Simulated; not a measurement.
# Au4Er2Si4, PBE: a self-consistent calculation at fixed positions

Program: an electronic-structure code (development build), plane waves with its own PAW datasets. The cell is a slab in vacuum. It was generated, and needn't be a real material.

## Input

Lengths are in Å, energies in eV and positions fractional. Keys for the starting density, mixing and convergence are left out.

```yaml
crystal:
  lattice:
    - [4.182243, 0.0, 0.0]
    - [2.051341, 5.459626, 0.0]
    - [0.0, 0.0, 15.818596]
  atoms:
    - { symbol: Au, position: [0.178803, 0.690557, 0.156559] }
    - { symbol: Au, position: [0.008436, 0.002496, 0.410755] }
    - { symbol: Au, position: [0.683945, 0.564007, 0.033439] }
    - { symbol: Au, position: [0.611167, 0.829317, 0.257102] }
    - { symbol: Er, position: [0.889634, 0.245546, 0.207954] }
    - { symbol: Er, position: [0.750884, 0.578819, 0.457999] }
    - { symbol: Si, position: [0.349646, 0.295919, 0.071661] }
    - { symbol: Si, position: [0.15366, 0.606575, 0.301836] }
    - { symbol: Si, position: [0.526427, 0.920093, 0.103379] }
    - { symbol: Si, position: [0.375046, 0.229586, 0.364373] }
kpoints:
  mp_grid: { grid: [5, 4, 1], shift: [0.5, 0.5, 0.0] }
magnetization:
  spin_polarized: false
scf:
  occupations: { method: fermi_dirac }
  lower_state_search: "off"
hamiltonian:
  pseudopotentials: { kind: paw }
  xc: pbe
basis:
  ecutwfc: 420
```

## Result

- Free energy: -79313.6811 eV per cell, -7931.3681 eV per atom (its zero depends on the PAW datasets)
- Energy extrapolated to zero smearing: -79313.0890 eV per cell
- Valence electrons: 136
- k-points at the start of the run: 10
- Spin: not polarised

Electrons near each atom are the smooth valence density's integral over a sphere (radii in Å: Au 1.40, Er 1.40, Si 1.40). The spheres may overlap, only waves up to 11 Å⁻¹ are summed, and the values aren't ionic charges.

| Atom | Electrons |
|---|---|
| Au 1 | 18.19 |
| Au 2 | 17.89 |
| Au 3 | 17.98 |
| Au 4 | 18.14 |
| Er 5 | 20.00 |
| Er 6 | 19.92 |
| Si 7 | 3.56 |
| Si 8 | 3.80 |
| Si 9 | 4.01 |
| Si 10 | 3.44 |

Long-wave Fourier components of the smooth valence density, as the integral over the cell of the density times exp(-iG·r), in electrons:

| h k l | d, Å | Re | Im |
|---|---|---|---|
| 0 0 1 | 15.819 | -0.43 | -84.9 |
| 0 0 2 | 7.909 | -0.71 | -6.25 |
| 0 1 0 | 5.460 | -12.8 | 23.0 |
| 0 0 3 | 5.273 | -21.3 | -18.0 |
| 0 1 1 | 5.161 | -2.97 | -3.24 |
| 0 1 -1 | 5.161 | -25.1 | 4.19 |
| 0 1 2 | 4.493 | -21.5 | 21.9 |
| 0 1 -2 | 4.493 | -25.2 | -7.12 |
| 0 0 4 | 3.955 | 17.8 | 32.6 |
| 1 0 0 | 3.915 | 13.6 | 31.8 |
| 1 1 0 | 3.896 | 9.52 | -33.1 |
| 1 0 1 | 3.800 | 0.44 | -18.5 |
| 1 0 -1 | 3.800 | -24.6 | 4.22 |
| 0 1 3 | 3.793 | 13.3 | 8.63 |

This state isn't known to be the ground state. Spin polarisation was switched off, and a magnetic state may lie much lower.
